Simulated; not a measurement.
# Cl8Tl2PdHg2, r2SCAN: a self-consistent calculation at fixed positions

Program: an electronic-structure code (development build), plane waves with its own PAW datasets. The cell is strained, with displaced atoms. It was generated, and needn't be a real material.

## Input

Lengths are in Å, energies in eV and positions fractional. Keys for the starting density, mixing and convergence are left out.

```yaml
crystal:
  lattice:
    - [5.789706, 3.385811, 0.019002]
    - [5.821632, -3.439707, -0.057069]
    - [3.329198, -0.119363, -9.157259]
  atoms:
    - { symbol: Cl, position: [0.924382, 0.938415, 0.672811] }
    - { symbol: Cl, position: [0.054389, 0.122989, 0.305339] }
    - { symbol: Tl, position: [0.378519, 0.396607, 0.848765] }
    - { symbol: Tl, position: [0.644413, 0.588052, 0.153089] }
    - { symbol: Pd, position: [0.000974, 0.975932, 0.005534] }
    - { symbol: Cl, position: [0.340356, 0.352243, 0.475286] }
    - { symbol: Cl, position: [0.628586, 0.665997, 0.506989] }
    - { symbol: Hg, position: [0.135803, 0.142998, 0.580411] }
    - { symbol: Hg, position: [0.855516, 0.854946, 0.393932] }
    - { symbol: Cl, position: [0.899003, 0.392885, 0.872425] }
    - { symbol: Cl, position: [0.632786, 0.096754, 0.123956] }
    - { symbol: Cl, position: [0.105383, 0.618741, 0.154464] }
    - { symbol: Cl, position: [0.369887, 0.911167, 0.869456] }
kpoints:
  mp_grid: { grid: [3, 3, 2], shift: [0.0, 0.5, 0.0] }
magnetization:
  spin_polarized: false
scf:
  occupations: { method: gaussian, width: 0.1181 }
  lower_state_search: "off"
hamiltonian:
  pseudopotentials: { kind: paw }
  xc: r2scan
basis:
  ecutwfc: 500
```

## Result

- Free energy: -66238.0586 eV per cell, -5095.2353 eV per atom (its zero depends on the PAW datasets)
- Energy extrapolated to zero smearing: -66238.0586 eV per cell
- Valence electrons: 140
- k-points at the start of the run: 10
- Spin: not polarised

Electrons near each atom are the smooth valence density's integral over a sphere (radii in Å: Cl 1.28, Tl 1.40, Pd 1.40, Hg 1.40). The spheres may overlap, only waves up to 11 Å⁻¹ are summed, and the values aren't ionic charges.

| Atom | Electrons |
|---|---|
| Cl 1 | 6.25 |
| Cl 2 | 6.16 |
| Tl 3 | 11.09 |
| Tl 4 | 11.11 |
| Pd 5 | 17.32 |
| Cl 6 | 6.25 |
| Cl 7 | 6.23 |
| Hg 8 | 18.64 |
| Hg 9 | 18.47 |
| Cl 10 | 6.16 |
| Cl 11 | 6.26 |
| Cl 12 | 6.24 |
| Cl 13 | 6.22 |

Long-wave Fourier components of the smooth valence density, as its integral over the cell times exp(-iG·r), in electrons:

| h k l | d, Å | Re | Im |
|---|---|---|---|
| 0 0 1 | 9.145 | -1.33 | -4.77 |
| 0 1 0 | 5.787 | 23.5 | 0.23 |
| 1 0 0 | 5.781 | 28.4 | 1.49 |
| 1 1 1 | 5.608 | 31.9 | 4.95 |
| 1 1 0 | 5.450 | 9.29 | 1.02 |
| 0 1 1 | 5.409 | 10.6 | 2.67 |
| 1 0 1 | 5.294 | 15.1 | -1.56 |
| 0 0 2 | 4.572 | 21.2 | 1.60 |
| 1 0 -1 | 4.561 | -27.9 | 4.59 |
| 0 1 -1 | 4.497 | -25.3 | 1.92 |
| 1 1 2 | 4.310 | -16.4 | -6.99 |
| 1 1 -1 | 4.101 | 9.36 | 1.80 |
| 0 1 2 | 4.002 | 10.5 | -2.54 |
| 1 0 2 | 3.912 | 9.17 | -4.90 |

This state isn't known to be the ground state.
